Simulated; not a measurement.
# ICsS2, Hartree-Fock: a self-consistent calculation at fixed positions

Program: an electronic-structure code (development build), plane waves with its own PAW datasets. The cell is a known structure type with other elements put in, at an estimated volume. It was generated, and needn't be a real material.

## Input

Lengths are in Å, energies in eV and positions fractional. Keys for the starting density, mixing and convergence are left out.

```yaml
crystal:
  lattice:
    - [5.313453, 0.0, 0.0]
    - [1.758803, 5.013922, 0.0]
    - [1.758803, 1.246908, 4.856403]
  atoms:
    - { symbol: I, position: [0.5, 0.5, 0.5] }
    - { symbol: Cs, position: [0.0, 0.0, 0.0] }
    - { symbol: S, position: [0.2913, 0.2913, 0.2913] }
    - { symbol: S, position: [0.7087, 0.7087, 0.7087] }
kpoints:
  mp_grid: { grid: [2, 2, 2], shift: [0, 0, 0] }
magnetization:
  spin_polarized: false
scf:
  occupations: { method: gaussian, width: 0.0694 }
hamiltonian:
  pseudopotentials: { kind: paw }
  xc: hf
basis:
  ecutwfc: 420
```

## Result

The hybrid ran on the mesh above. Its free energy and density were then corrected to a 4×4×4 mesh, by adding the change that a PBE run showed between the two meshes.

- Free energy: -14828.5601 eV per cell, -3707.1400 eV per atom (its zero depends on the PAW datasets)
- Valence electrons: 38
- k-points at the start of the run: 4
- Spin: not polarised

Electrons near each atom are the smooth valence density's integral over a sphere (radii in Å: I 1.40, Cs 1.40, S 1.32). The spheres may overlap, only waves up to 11 Å⁻¹ are summed, and the values aren't ionic charges.

| Atom | Electrons |
|---|---|
| I 1 | 14.82 |
| Cs 2 | 6.70 |
| S 3 | 5.18 |
| S 4 | 5.18 |

Long-wave Fourier components of the smooth valence density, as its integral over the cell times exp(-iG·r), in electrons:

| h k l | d, Å | Re | Im |
|---|---|---|---|
| 0 0 1 | 4.856 | -9.99 | 0.00 |
| 0 1 0 | 4.856 | -9.99 | 0.00 |
| 1 0 0 | 4.856 | -9.99 | 0.00 |
| 0 1 1 | 3.962 | 10.1 | 0.00 |
| 1 0 1 | 3.962 | 10.1 | 0.00 |
| 1 1 0 | 3.962 | 10.1 | 0.00 |
| 1 1 1 | 3.955 | -2.12 | 0.00 |
| 0 1 -1 | 3.073 | 18.5 | 0.00 |
| 1 0 -1 | 3.073 | 18.5 | 0.00 |
| 1 -1 0 | 3.073 | 18.5 | 0.00 |
| 1 1 -1 | 2.597 | -7.57 | 0.00 |
| 1 -1 1 | 2.597 | -7.57 | 0.00 |
| 1 -1 -1 | 2.597 | -7.57 | 0.00 |
| 1 2 1 | 2.591 | 12.7 | 0.00 |

A later search on this cell and these settings reached a lower state, so the state above isn't the ground state.
